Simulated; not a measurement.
# C3Rh3Ho3Si2H2, PBE: a self-consistent calculation at fixed positions

Program: an electronic-structure code (development build), plane waves with its own PAW datasets. The cell is a stack of two films. It was generated, and needn't be a real material.

## Input

Lengths are in Å, energies in eV and positions fractional. Keys for the starting density, mixing and convergence are left out.

```yaml
crystal:
  lattice:
    - [3.559233, 0.062302, -0.03715]
    - [0.10506, 6.029472, -0.027654]
    - [-0.099929, -0.044112, 9.487928]
  atoms:
    - { symbol: C, position: [0.992659, 0.651597, 0.351454] }
    - { symbol: C, position: [0.040792, 0.047294, 0.180757] }
    - { symbol: C, position: [0.992826, 0.678759, 0.01504] }
    - { symbol: Rh, position: [0.48017, 0.769263, 0.192912] }
    - { symbol: Ho, position: [0.500261, 0.474144, 0.540468] }
    - { symbol: Ho, position: [0.529283, 0.392359, 0.199506] }
    - { symbol: Ho, position: [0.510465, 0.986399, 0.415947] }
    - { symbol: Rh, position: [0.002792, 0.301407, 0.402527] }
    - { symbol: Rh, position: [0.044564, 0.798773, 0.601256] }
    - { symbol: Si, position: [0.291585, 0.025872, 0.782799] }
    - { symbol: Si, position: [0.792491, 0.892037, 0.898712] }
    - { symbol: H, position: [0.331598, 0.297983, 0.799773] }
    - { symbol: H, position: [0.769904, 0.619021, 0.894434] }
kpoints:
  mp_grid: { grid: [5, 3, 2], shift: [0.0, 0.0, 0.0] }
magnetization:
  spin_polarized: false
scf:
  occupations: { method: fermi_dirac }
  lower_state_search: "off"
hamiltonian:
  pseudopotentials: { kind: paw }
  xc: pbe
basis:
  ecutwfc: 420
```

## Result

- Free energy: -55206.5735 eV per cell, -4246.6595 eV per atom (its zero depends on the PAW datasets)
- Energy extrapolated to zero smearing: -55205.6669 eV per cell
- Valence electrons: 136
- k-points at the start of the run: 16
- Spin: not polarised

Electrons near each atom are the smooth valence density's integral over a sphere (radii in Å: C 1.06, Rh 1.40, Ho 1.40, Si 1.40, H 0.66). The spheres may overlap, only waves up to 11 Å⁻¹ are summed, and the values aren't ionic charges.

| Atom | Electrons |
|---|---|
| C 1 | 3.49 |
| C 2 | 3.29 |
| C 3 | 3.59 |
| Rh 4 | 16.46 |
| Ho 5 | 19.47 |
| Ho 6 | 19.39 |
| Ho 7 | 19.43 |
| Rh 8 | 16.88 |
| Rh 9 | 16.39 |
| Si 10 | 3.71 |
| Si 11 | 3.97 |
| H 12 | 0.63 |
| H 13 | 0.67 |

Long-wave Fourier components of the smooth valence density, as its integral over the cell times exp(-iG·r), in electrons:

| h k l | d, Å | Re | Im |
|---|---|---|---|
| 0 0 1 | 9.486 | -43.0 | -38.5 |
| 0 1 0 | 6.027 | -8.51 | 8.21 |
| 0 1 -1 | 5.107 | 11.1 | 0.17 |
| 0 1 1 | 5.067 | -9.39 | 10.8 |
| 0 0 2 | 4.743 | 6.22 | -8.27 |
| 0 1 -2 | 3.743 | -20.4 | -17.5 |
| 0 1 2 | 3.712 | 18.3 | 17.6 |
| 1 0 0 | 3.557 | -25.3 | -1.86 |
| 1 0 -1 | 3.353 | -1.86 | -20.1 |
| 1 0 1 | 3.308 | 5.72 | 26.1 |
| 0 0 3 | 3.162 | -24.3 | 8.51 |
| 1 1 0 | 3.111 | 12.1 | -1.01 |
| 1 -1 0 | 3.018 | 5.12 | -5.59 |
| 0 2 0 | 3.013 | 1.99 | 30.4 |

This state isn't known to be the ground state.
